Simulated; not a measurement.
# AuF5Cu, r2SCAN with spin-orbit coupling: a self-consistent calculation at fixed positions

Program: an electronic-structure code (development build), plane waves with its own PAW datasets. The cell is strained, with displaced atoms. It was generated, and needn't be a real material.

## Input

Lengths are in Å, energies in eV and positions fractional. Keys for the starting density, mixing and convergence are left out.

```yaml
crystal:
  lattice:
    - [5.537098, 0.007304, -0.020223]
    - [0.038726, 4.94931, 0.002147]
    - [-0.579532, -1.10977, 3.48054]
  atoms:
    - { symbol: Au, position: [0.00774, 0.012134, 0.022738] }
    - { symbol: F, position: [0.138976, 0.261773, 0.797941] }
    - { symbol: F, position: [0.871233, 0.729846, 0.17289] }
    - { symbol: F, position: [0.491657, 0.48627, 0.498777] }
    - { symbol: F, position: [0.683554, 0.137394, 0.891087] }
    - { symbol: F, position: [0.306091, 0.854698, 0.114318] }
    - { symbol: Cu, position: [0.502117, 0.486259, 0.989147] }
kpoints:
  mp_grid: { grid: [4, 4, 5], shift: [0.0, 0.5, 0.5] }
magnetization:
  noncollinear: true
  spin_orbit: true
scf:
  occupations: { method: fermi_dirac, width: 0.0194 }
hamiltonian:
  pseudopotentials: { kind: paw_fr }
  xc: r2scan
basis:
  ecutwfc: 500
```

## Result

- Free energy: -23811.8041 eV per cell, -3401.6863 eV per atom (its zero depends on the PAW datasets)
- Energy extrapolated to zero smearing: -23811.8019 eV per cell
- Valence electrons: 73
- k-points at the start of the run: 40
- Spin: spinor wavefunctions, with every site's spin moment under 0.01 μB

Electrons near each atom are the smooth valence density's integral over a sphere (radii in Å: Au 1.40, F 0.96, Cu 1.40). The spheres may overlap, only waves up to 11 Å⁻¹ are summed, and the values aren't ionic charges.

| Atom | Electrons |
|---|---|
| Au 1 | 18.57 |
| F 2 | 6.76 |
| F 3 | 6.77 |
| F 4 | 6.76 |
| F 5 | 6.75 |
| F 6 | 6.79 |
| Cu 7 | 18.87 |

Long-wave Fourier components of the smooth valence density, as its integral over the cell times exp(-iG·r), in electrons:

| h k l | d, Å | Re | Im |
|---|---|---|---|
| 1 0 0 | 5.461 | -3.93 | -1.33 |
| 0 1 0 | 4.716 | -1.09 | -2.96 |
| 1 -1 0 | 3.645 | 31.2 | -1.93 |
| 1 1 0 | 3.498 | 29.9 | 0.71 |
| 0 0 1 | 3.479 | 35.2 | -0.55 |
| 0 1 -1 | 3.322 | -7.95 | 1.71 |
| 1 0 -1 | 3.182 | 1.58 | 3.36 |
| 1 1 -1 | 3.016 | 21.4 | 1.22 |
| 1 0 1 | 2.736 | 2.31 | -2.01 |
| 2 0 0 | 2.730 | 21.0 | -1.28 |
| 1 -1 1 | 2.689 | 5.22 | -1.55 |
| 0 1 1 | 2.465 | 18.7 | -2.53 |
| 2 -1 0 | 2.407 | 2.04 | 0.38 |
| 1 -1 -1 | 2.374 | 20.3 | -1.89 |

A later search on this cell and these settings reached a state 42 meV per atom lower, so the state above isn't the ground state.
